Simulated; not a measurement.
# Au, PBE: a self-consistent calculation at fixed positions

Program: an electronic-structure code (development build), plane waves with its own PAW datasets. The cell is a known structure type with other elements put in, at an estimated volume. It was generated, and needn't be a real material.

## Input

Lengths are in Å, energies in eV and positions fractional. Keys for the starting density, mixing and convergence are left out.

```yaml
crystal:
  lattice:
    - [-1.691849, 1.691849, 1.691849]
    - [1.691849, -1.691849, 1.691849]
    - [1.691849, 1.691849, -1.691849]
  atoms:
    - { symbol: Au, position: [0.0, 0.0, 0.0] }
kpoints:
  mp_grid: { grid: [7, 7, 7], shift: [0.5, 0.5, 0.5] }
magnetization:
  spin_polarized: false
scf:
  occupations: { method: fermi_dirac }
  lower_state_search: "off"
hamiltonian:
  pseudopotentials: { kind: paw }
  xc: pbe
basis:
  ecutwfc: 420
```

## Result

- Free energy: -13149.2405 eV per cell, -13149.2405 eV per atom (its zero depends on the PAW datasets)
- Energy extrapolated to zero smearing: -13149.2301 eV per cell
- Valence electrons: 19
- k-points at the start of the run: 20
- Spin: not polarised

Electrons near each atom are the smooth valence density's integral over a sphere (radii in Å: Au 1.40). The spheres may overlap, only waves up to 11 Å⁻¹ are summed, and the values aren't ionic charges.

| Atom | Electrons |
|---|---|
| Au 1 | 17.70 |

Long-wave Fourier components of the smooth valence density, as its integral over the cell times exp(-iG·r), in electrons:

| h k l | d, Å | Re | Im |
|---|---|---|---|
| 0 0 1 | 2.393 | 9.19 | 0.00 |
| 0 1 0 | 2.393 | 9.19 | 0.00 |
| 0 1 -1 | 2.393 | 9.19 | 0.00 |
| 1 0 0 | 2.393 | 9.19 | 0.00 |
| 1 0 -1 | 2.393 | 9.19 | 0.00 |
| 1 -1 0 | 2.393 | 9.19 | 0.00 |
| 1 1 -1 | 1.692 | 5.13 | 0.00 |
| 1 -1 1 | 1.692 | 5.13 | 0.00 |
| 1 -1 -1 | 1.692 | 5.13 | 0.00 |
| 0 1 1 | 1.381 | 2.95 | 0.00 |
| 0 1 -2 | 1.381 | 2.95 | 0.00 |
| 0 2 -1 | 1.381 | 2.95 | 0.00 |
| 1 0 1 | 1.381 | 2.95 | 0.00 |
| 1 0 -2 | 1.381 | 2.95 | 0.00 |

This state isn't known to be the ground state.
